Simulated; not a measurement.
# P4Cd2Si2, a composed functional: a self-consistent calculation at fixed positions

Program: an electronic-structure code (development build), plane waves with its own PAW datasets. The cell is a known structure type with other elements put in, then strained and with its atoms displaced. It was generated, and needn't be a real material.

## Input

Lengths are in Å, energies in eV and positions fractional. Keys for the starting density, mixing and convergence are left out.

```yaml
crystal:
  lattice:
    - [-0.029413, 6.02869, -0.048185]
    - [6.046147, -0.029413, -0.049524]
    - [3.05206, 3.042151, -5.378634]
  atoms:
    - { symbol: P, position: [0.400245, 0.417837, 0.728804] }
    - { symbol: P, position: [0.523692, 0.126439, 0.317767] }
    - { symbol: P, position: [0.869548, 0.851502, 0.778376] }
    - { symbol: P, position: [0.116882, 0.6253, 0.247755] }
    - { symbol: Cd, position: [0.472232, 0.500742, 0.972293] }
    - { symbol: Cd, position: [0.282946, 0.751235, 0.511286] }
    - { symbol: Si, position: [0.969672, 0.99549, 0.999249] }
    - { symbol: Si, position: [0.779393, 0.304656, 0.471262] }
kpoints:
  mp_grid: { grid: [4, 4, 4], shift: [0.0, 0.0, 0.5] }
magnetization:
  spin_polarized: false
scf:
  occupations: { method: cold, width: 0.0638 }
  lower_state_search: "off"
hamiltonian:
  pseudopotentials: { kind: paw }
  xc:
    exchange: { pbe: { weight: 1.0, kappa: 0.494, mu: 0.1992 } }
    correlation: pbesol
basis:
  ecutwfc: 420
```

## Result

- Free energy: -20744.3919 eV per cell, -2593.0490 eV per atom (its zero depends on the PAW datasets)
- Energy extrapolated to zero smearing: -20744.3920 eV per cell
- Valence electrons: 68
- k-points at the start of the run: 32
- Spin: not polarised

Electrons near each atom are the smooth valence density's integral over a sphere (radii in Å: P 1.39, Cd 1.40, Si 1.40). The spheres may overlap, only waves up to 11 Å⁻¹ are summed, and the values aren't ionic charges.

| Atom | Electrons |
|---|---|
| P 1 | 4.84 |
| P 2 | 4.57 |
| P 3 | 4.37 |
| P 4 | 4.53 |
| Cd 5 | 19.11 |
| Cd 6 | 19.22 |
| Si 7 | 2.90 |
| Si 8 | 3.11 |

Long-wave Fourier components of the smooth valence density, as its integral over the cell times exp(-iG·r), in electrons:

| h k l | d, Å | Re | Im |
|---|---|---|---|
| 0 0 1 | 5.329 | -1.44 | 4.02 |
| 0 1 1 | 5.296 | -16.6 | -16.4 |
| 1 0 1 | 5.283 | -9.09 | 9.23 |
| 0 1 0 | 5.221 | -16.4 | 16.1 |
| 1 0 0 | 5.211 | -18.9 | -18.2 |
| 1 -1 0 | 4.290 | 0.65 | 4.10 |
| 1 1 1 | 4.247 | -0.15 | 12.8 |
| 1 1 2 | 3.359 | 27.5 | -6.59 |
| 1 -1 -1 | 3.342 | 33.3 | -9.21 |
| 1 -1 1 | 3.341 | 29.3 | 10.3 |
| 1 1 0 | 3.285 | 29.3 | 6.95 |
| 0 1 2 | 3.085 | -8.54 | 8.79 |
| 1 0 2 | 3.082 | -16.6 | -18.1 |
| 0 1 -1 | 3.041 | -10.7 | -8.98 |

This state isn't known to be the ground state.
